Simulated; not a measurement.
# Tb2Ru2As2O2, a composed functional: a self-consistent calculation at fixed positions

Program: an electronic-structure code (development build), plane waves with its own PAW datasets. The cell is disordered. It was generated, and needn't be a real material.

## Input

Lengths are in Å, energies in eV and positions fractional. Keys for the starting density, mixing and convergence are left out.

```yaml
crystal:
  lattice:
    - [6.647258, 1.163459, 0.384983]
    - [-0.39432, 4.518, 0.04045]
    - [-0.374833, -0.112875, 4.553492]
  atoms:
    - { symbol: Tb, position: [0.454056, 0.177211, 0.451262] }
    - { symbol: Tb, position: [0.033952, 0.202755, 0.766785] }
    - { symbol: Ru, position: [0.797253, 0.45378, 0.260155] }
    - { symbol: Ru, position: [0.235004, 0.653052, 0.100699] }
    - { symbol: As, position: [0.632378, 0.775815, 0.864307] }
    - { symbol: As, position: [0.91868, 0.929549, 0.25911] }
    - { symbol: O, position: [0.676219, 0.214384, 0.889565] }
    - { symbol: O, position: [0.376318, 0.033139, 0.947084] }
kpoints:
  mp_grid: { grid: [3, 4, 4], shift: [0.0, 0.0, 0.0] }
magnetization:
  spin_polarized: false
scf:
  occupations: { method: fermi_dirac }
  lower_state_search: standard
hamiltonian:
  pseudopotentials: { kind: paw }
  xc: { exchange: r2scan, correlation: pbe }
basis:
  ecutwfc: 500
```

## Result

- Free energy: -42544.9684 eV per cell, -5318.1211 eV per atom (its zero depends on the PAW datasets)
- Energy extrapolated to zero smearing: -42544.8571 eV per cell
- Valence electrons: 112
- k-points at the start of the run: 26
- Spin: not polarised

Electrons near each atom are the smooth valence density's integral over a sphere (radii in Å: Tb 1.40, Ru 1.40, As 1.40, O 0.95). The spheres may overlap, only waves up to 11 Å⁻¹ are summed, and the values aren't ionic charges.

| Atom | Electrons |
|---|---|
| Tb 1 | 16.80 |
| Tb 2 | 16.91 |
| Ru 3 | 15.32 |
| Ru 4 | 15.02 |
| As 5 | 14.17 |
| As 6 | 14.52 |
| O 7 | 5.68 |
| O 8 | 5.70 |

Long-wave Fourier components of the smooth valence density, as its integral over the cell times exp(-iG·r), in electrons:

| h k l | d, Å | Re | Im |
|---|---|---|---|
| 1 0 0 | 6.731 | 2.13 | 8.91 |
| 0 0 1 | 4.568 | 13.3 | -8.02 |
| 0 1 0 | 4.518 | 10.8 | -9.39 |
| 1 1 0 | 3.911 | -2.45 | -4.08 |
| 1 0 -1 | 3.829 | 0.40 | 4.04 |
| 1 0 1 | 3.733 | 7.08 | -6.71 |
| 1 -1 0 | 3.610 | -1.23 | -1.08 |
| 2 0 0 | 3.366 | 4.62 | 5.05 |
| 0 1 -1 | 3.222 | -13.6 | 8.97 |
| 0 1 1 | 3.203 | 7.05 | 27.3 |
| 1 1 -1 | 3.003 | -12.6 | 4.31 |
| 1 1 1 | 2.940 | 25.6 | -19.7 |
| 1 -1 -1 | 2.846 | 15.3 | 9.09 |
| 1 -1 1 | 2.819 | -26.6 | 23.0 |

This state isn't known to be the ground state.
